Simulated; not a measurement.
# Si2As4Lu6, r2SCAN: a self-consistent calculation at fixed positions

Program: an electronic-structure code (development build), plane waves with its own PAW datasets. The cell is disordered. It was generated, and needn't be a real material.

## Input

Lengths are in Å, energies in eV and positions fractional. Keys for the starting density, mixing and convergence are left out.

```yaml
crystal:
  lattice:
    - [7.256832, -1.397566, -0.236578]
    - [0.350936, 6.700569, -0.096303]
    - [-0.048076, -0.597308, 5.573329]
  atoms:
    - { symbol: Si, position: [0.080796, 0.445932, 0.504063] }
    - { symbol: Si, position: [0.139076, 0.790728, 0.502378] }
    - { symbol: As, position: [0.43784, 0.742413, 0.607747] }
    - { symbol: As, position: [0.483003, 0.513284, 0.945879] }
    - { symbol: As, position: [0.494603, 0.929355, 0.265929] }
    - { symbol: As, position: [0.149748, 0.25209, 0.809961] }
    - { symbol: Lu, position: [0.423774, 0.31954, 0.470676] }
    - { symbol: Lu, position: [0.785289, 0.391424, 0.143037] }
    - { symbol: Lu, position: [0.163415, 0.671552, 0.958516] }
    - { symbol: Lu, position: [0.049365, 0.073934, 0.226029] }
    - { symbol: Lu, position: [0.783722, 0.626786, 0.672331] }
    - { symbol: Lu, position: [0.754723, 0.096535, 0.641174] }
kpoints:
  mp_grid: { grid: [3, 3, 3], shift: [0.0, 0.5, 0.0] }
magnetization:
  spin_polarized: false
scf:
  occupations: { method: fermi_dirac }
  lower_state_search: "off"
hamiltonian:
  pseudopotentials: { kind: paw }
  xc: r2scan
basis:
  ecutwfc: 500
```

## Result

- Free energy: -109200.4741 eV per cell, -9100.0395 eV per atom (its zero depends on the PAW datasets)
- Energy extrapolated to zero smearing: -109200.3461 eV per cell
- Valence electrons: 218
- k-points at the start of the run: 14
- Spin: not polarised

Electrons near each atom are the smooth valence density's integral over a sphere (radii in Å: Si 1.40, As 1.40, Lu 1.40). The spheres may overlap, only waves up to 11 Å⁻¹ are summed, and the values aren't ionic charges.

| Atom | Electrons |
|---|---|
| Si 1 | 3.75 |
| Si 2 | 3.55 |
| As 3 | 14.41 |
| As 4 | 14.27 |
| As 5 | 14.08 |
| As 6 | 14.23 |
| Lu 7 | 23.01 |
| Lu 8 | 22.95 |
| Lu 9 | 23.03 |
| Lu 10 | 22.97 |
| Lu 11 | 23.04 |
| Lu 12 | 22.87 |

Long-wave Fourier components of the smooth valence density, as its integral over the cell times exp(-iG·r), in electrons:

| h k l | d, Å | Re | Im |
|---|---|---|---|
| 1 0 0 | 7.319 | -3.33 | 8.26 |
| 0 1 0 | 6.595 | -19.3 | -12.8 |
| 0 0 1 | 5.560 | -7.45 | 11.0 |
| 1 -1 0 | 5.282 | 3.65 | 3.16 |
| 1 1 0 | 4.589 | 24.8 | -11.4 |
| 0 1 -1 | 4.540 | 0.02 | 34.1 |
| 1 0 -1 | 4.509 | 38.4 | -12.3 |
| 1 0 1 | 4.350 | 20.0 | -21.4 |
| 0 1 1 | 4.011 | -43.6 | -9.48 |
| 1 -1 1 | 3.978 | -34.6 | 3.81 |
| 1 1 -1 | 3.748 | 45.8 | -0.38 |
| 1 -1 -1 | 3.697 | -2.44 | -9.94 |
| 2 0 0 | 3.660 | -8.23 | 1.90 |
| 2 -1 0 | 3.410 | 14.7 | -21.0 |

This state isn't known to be the ground state.
